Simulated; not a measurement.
# RbDyCs2F5, LDA +U: a self-consistent calculation at fixed positions

Program: an electronic-structure code (development build), plane waves with its own PAW datasets. The cell is a crystal's, with a point defect. It was generated, and needn't be a real material.

## Input

Lengths are in Å, energies in eV and positions fractional. Keys for the starting density, mixing and convergence are left out.

```yaml
crystal:
  lattice:
    - [0.087217, 4.840781, 4.790074]
    - [4.9573, -0.00017, 4.877462]
    - [5.005915, 4.976784, -0.048786]
  atoms:
    - { symbol: Rb, position: [0.499538, 0.504009, 0.499147] }
    - { symbol: Dy, position: [0.000491, 0.997176, 0.005923], spin: 5.0 }
    - { symbol: Cs, position: [0.255935, 0.245304, 0.26337] }
    - { symbol: Cs, position: [0.748372, 0.741045, 0.76792] }
    - { symbol: F, position: [0.807399, 0.219183, 0.211318] }
    - { symbol: F, position: [0.223473, 0.777926, 0.774298] }
    - { symbol: F, position: [0.776156, 0.223167, 0.767265] }
    - { symbol: F, position: [0.213159, 0.239999, 0.783687] }
    - { symbol: F, position: [0.777432, 0.771364, 0.221236] }
kpoints:
  mp_grid: { grid: [3, 3, 3], shift: [0.0, 0.0, 0.0] }
magnetization:
  spin_polarized: true
  magnetic_field: -2.01
scf:
  occupations: { method: fermi_dirac }
hamiltonian:
  pseudopotentials: { kind: paw }
  xc: lda
  hubbard:
    projectors: all-electron-ortho-atomic
    sites: [{ species: Dy, l: f, u_eff: 5.04 }]
basis:
  ecutwfc: 420
```

## Result

- Free energy: -28551.4684 eV per cell, -3172.3854 eV per atom (its zero depends on the PAW datasets)
- Energy extrapolated to zero smearing: -28551.4234 eV per cell
- Valence electrons: 82
- k-points at the start of the run: 14
- Spin: collinear
- Total spin moment of the cell: about -5.5 μB

Electrons near each atom are the smooth valence density's integral over a sphere (radii in Å: Rb 1.40, Dy 1.40, Cs 1.40, F 0.96). The spheres may overlap, only waves up to 11 Å⁻¹ are summed, and the values aren't ionic charges. The spin moments are the program's own, from other spheres that don't overlap.

| Atom | Electrons | Spin moment, μB |
|---|---|---|
| Rb 1 | 7.49 | -0.01 |
| Dy 2 | 17.90 | -4.75 |
| Cs 3 | 6.65 | -0.02 |
| Cs 4 | 6.65 | -0.02 |
| F 5 | 6.68 | 0.00 |
| F 6 | 6.66 | 0.00 |
| F 7 | 6.65 | -0.01 |
| F 8 | 6.67 | 0.00 |
| F 9 | 6.67 | 0.00 |

Eigenvalues of the Hubbard occupation matrices (spin up; spin down):

- Dy 2 4f: 0.00 0.01 0.01 0.02 0.15 1.00 1.00; 1.00 1.00 1.00 1.00 1.00 1.00 1.00

Long-wave Fourier components of the smooth valence density, as its integral over the cell times exp(-iG·r), in electrons:

| h k l | d, Å | Re | Im |
|---|---|---|---|
| 0 0 1 | 5.749 | 16.1 | 6.05 |
| 0 1 0 | 5.675 | 14.6 | -6.09 |
| 1 1 1 | 5.672 | 13.9 | 6.23 |
| 1 0 0 | 5.540 | 16.8 | 6.17 |
| 0 1 1 | 4.936 | 18.7 | -0.73 |
| 1 0 1 | 4.906 | 31.0 | 1.93 |
| 1 1 0 | 4.857 | 18.3 | -1.29 |
| 1 1 2 | 3.529 | 21.3 | -1.43 |
| 0 1 -1 | 3.501 | 21.3 | -0.11 |
| 1 2 1 | 3.477 | 9.46 | 0.98 |
| 1 0 -1 | 3.447 | 10.8 | 1.77 |
| 1 -1 0 | 3.433 | 21.7 | 3.25 |
| 2 1 1 | 3.404 | 20.5 | -1.20 |
| 1 0 2 | 3.001 | 9.81 | -6.16 |

This state isn't known to be the ground state. An open f shell has many self-consistent states, and a run often ends in a higher one.
